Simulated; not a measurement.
# C4H8Cl4F4, a composed functional: a self-consistent calculation at fixed positions

Program: an electronic-structure code (development build), plane waves with its own PAW datasets. The cell is a slab in vacuum. It was generated, and needn't be a real material.

## Input

Lengths are in Å, energies in eV and positions fractional. Keys for the starting density, mixing and convergence are left out.

```yaml
crystal:
  lattice:
    - [6.519004, 0.0, 0.0]
    - [1.657012, 6.187431, 0.0]
    - [0.0, 0.0, 14.007163]
  atoms:
    - { symbol: C, position: [0.130132, 0.899777, 0.125043] }
    - { symbol: C, position: [0.052245, 0.31189, 0.338974] }
    - { symbol: C, position: [0.783572, 0.501786, 0.076772] }
    - { symbol: C, position: [0.684244, 0.929985, 0.29295] }
    - { symbol: H, position: [0.121348, 0.82819, 0.060365] }
    - { symbol: H, position: [0.033478, 0.240891, 0.272857] }
    - { symbol: H, position: [0.826707, 0.366785, 0.032721] }
    - { symbol: H, position: [0.737262, 0.788519, 0.261013] }
    - { symbol: H, position: [0.193716, 0.785588, 0.178434] }
    - { symbol: H, position: [0.117809, 0.203706, 0.388454] }
    - { symbol: H, position: [0.726165, 0.641104, 0.043747] }
    - { symbol: H, position: [0.64146, 0.070852, 0.254012] }
    - { symbol: Cl, position: [0.315337, 0.062792, 0.116088] }
    - { symbol: Cl, position: [0.225688, 0.470821, 0.328095] }
    - { symbol: Cl, position: [0.572268, 0.468903, 0.147818] }
    - { symbol: Cl, position: [0.482383, 0.88418, 0.364825] }
    - { symbol: F, position: [0.955705, 0.005839, 0.144684] }
    - { symbol: F, position: [0.87422, 0.435143, 0.361764] }
    - { symbol: F, position: [0.930904, 0.534645, 0.133191] }
    - { symbol: F, position: [0.838331, 0.957052, 0.352771] }
kpoints:
  mp_grid: { grid: [3, 3, 1], shift: [0.0, 0.0, 0.0] }
magnetization:
  spin_polarized: false
scf:
  occupations: { method: methfessel_paxton, width: 0.013 }
  lower_state_search: "off"
hamiltonian:
  pseudopotentials: { kind: paw }
  xc: { exchange: { slater: 0.83, rpw86: 0.17 }, correlation: pbe }
basis:
  ecutwfc: 420
```

## Result

- Free energy: -8391.0389 eV per cell, -419.5519 eV per atom (its zero depends on the PAW datasets)
- Energy extrapolated to zero smearing: -8391.0389 eV per cell
- Valence electrons: 80
- k-points at the start of the run: 5
- Spin: not polarised

Electrons near each atom are the smooth valence density's integral over a sphere (radii in Å: C 1.06, H 0.66, Cl 1.28, F 0.96). The spheres may overlap, only waves up to 11 Å⁻¹ are summed, and the values aren't ionic charges.

| Atom | Electrons |
|---|---|
| C 1 | 5.70 |
| C 2 | 5.44 |
| C 3 | 5.22 |
| C 4 | 5.03 |
| H 5 | 0.97 |
| H 6 | 0.92 |
| H 7 | 0.93 |
| H 8 | 1.01 |
| H 9 | 0.92 |
| H 10 | 1.00 |
| H 11 | 1.02 |
| H 12 | 0.94 |
| Cl 13 | 6.32 |
| Cl 14 | 6.41 |
| Cl 15 | 6.35 |
| Cl 16 | 6.37 |
| F 17 | 7.04 |
| F 18 | 6.94 |
| F 19 | 6.88 |
| F 20 | 6.83 |

Long-wave Fourier components of the smooth valence density, as its integral over the cell times exp(-iG·r), in electrons:

| h k l | d, Å | Re | Im |
|---|---|---|---|
| 0 0 1 | 14.007 | 6.85 | -59.3 |
| 0 0 2 | 7.004 | -14.0 | -3.17 |
| 1 0 0 | 6.297 | 14.6 | 9.25 |
| 0 1 0 | 6.187 | 0.59 | 0.50 |
| 1 0 1 | 5.743 | 9.11 | -11.7 |
| 1 0 -1 | 5.743 | -4.02 | 9.90 |
| 0 1 1 | 5.660 | -1.60 | -0.05 |
| 0 1 -1 | 5.660 | -1.96 | 3.01 |
| 1 1 0 | 5.126 | -7.05 | -9.41 |
| 1 1 1 | 4.814 | 3.95 | -0.68 |
| 1 1 -1 | 4.814 | 11.7 | -11.4 |
| 1 0 2 | 4.683 | -5.06 | -3.74 |
| 1 0 -2 | 4.683 | 1.23 | 1.08 |
| 0 0 3 | 4.669 | 7.28 | -23.7 |

This state isn't known to be the ground state.
